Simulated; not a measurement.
# TbO6C3H3, a composed functional: a self-consistent calculation at fixed positions

Program: an electronic-structure code (development build), plane waves with its own PAW datasets. The cell is a known structure type with other elements put in, then strained and with its atoms displaced. It was generated, and needn't be a real material.

## Input

Lengths are in Å, energies in eV and positions fractional. Keys for the starting density, mixing and convergence are left out.

```yaml
crystal:
  lattice:
    - [5.12188, 3.039716, 1.353242]
    - [-5.11443, 3.043778, 1.31472]
    - [0.007243, -6.080408, 1.326953]
  atoms:
    - { symbol: Tb, position: [0.848884, 0.851991, 0.851246] }
    - { symbol: O, position: [0.968978, 0.572226, 0.969336] }
    - { symbol: O, position: [0.968841, 0.969024, 0.573718] }
    - { symbol: O, position: [0.55853, 0.959443, 0.963454] }
    - { symbol: O, position: [0.25693, 0.512172, 0.256589] }
    - { symbol: O, position: [0.255663, 0.254091, 0.511399] }
    - { symbol: O, position: [0.514767, 0.259405, 0.259548] }
    - { symbol: C, position: [0.237089, 0.693187, 0.233477] }
    - { symbol: C, position: [0.238285, 0.23072, 0.697546] }
    - { symbol: C, position: [0.695434, 0.236479, 0.2343] }
    - { symbol: H, position: [0.466596, 0.978619, 0.463307] }
    - { symbol: H, position: [0.466194, 0.469044, 0.984468] }
    - { symbol: H, position: [0.986722, 0.468593, 0.469357] }
kpoints:
  mp_grid: { grid: [5, 5, 5], shift: [0.5, 0.5, 0.5] }
magnetization:
  spin_polarized: false
scf:
  occupations: { method: fermi_dirac, width: 0.0774 }
  lower_state_search: standard
hamiltonian:
  pseudopotentials: { kind: paw }
  xc: { exchange: r2scan, correlation: pbesol }
basis:
  ecutwfc: 500
```

## Result

- Free energy: -14192.1222 eV per cell, -1091.7017 eV per atom (its zero depends on the PAW datasets)
- Energy extrapolated to zero smearing: -14192.1222 eV per cell
- Valence electrons: 70
- k-points at the start of the run: 63
- Spin: not polarised

Electrons near each atom are the smooth valence density's integral over a sphere (radii in Å: Tb 1.40, O 0.95, C 1.06, H 0.66). The spheres may overlap, only waves up to 11 Å⁻¹ are summed, and the values aren't ionic charges.

| Atom | Electrons |
|---|---|
| Tb 1 | 16.54 |
| O 2 | 6.06 |
| O 3 | 6.06 |
| O 4 | 6.08 |
| O 5 | 6.10 |
| O 6 | 6.01 |
| O 7 | 6.08 |
| C 8 | 5.94 |
| C 9 | 5.70 |
| C 10 | 5.90 |
| H 11 | 0.96 |
| H 12 | 0.94 |
| H 13 | 0.92 |

Long-wave Fourier components of the smooth valence density, as its integral over the cell times exp(-iG·r), in electrons:

| h k l | d, Å | Re | Im |
|---|---|---|---|
| 0 1 -1 | 5.230 | 13.5 | -0.13 |
| 1 0 -1 | 5.226 | 13.4 | -0.10 |
| 1 -1 0 | 5.118 | 13.4 | 0.07 |
| 0 0 1 | 3.657 | 6.55 | 2.39 |
| 1 0 0 | 3.656 | 6.20 | 2.00 |
| 0 1 0 | 3.639 | 6.55 | 2.49 |
| 1 1 -2 | 3.041 | -2.55 | -1.24 |
| 1 1 -1 | 3.007 | -7.89 | 16.6 |
| 1 -1 1 | 2.986 | -7.75 | 16.8 |
| 1 -2 1 | 2.977 | -2.34 | -0.77 |
| 2 -1 -1 | 2.975 | -1.78 | 1.79 |
| 1 -1 -1 | 2.966 | -7.46 | -16.3 |
| 0 2 -2 | 2.615 | 19.2 | 0.13 |
| 2 0 -2 | 2.613 | 19.5 | 0.29 |

This state isn't known to be the ground state.
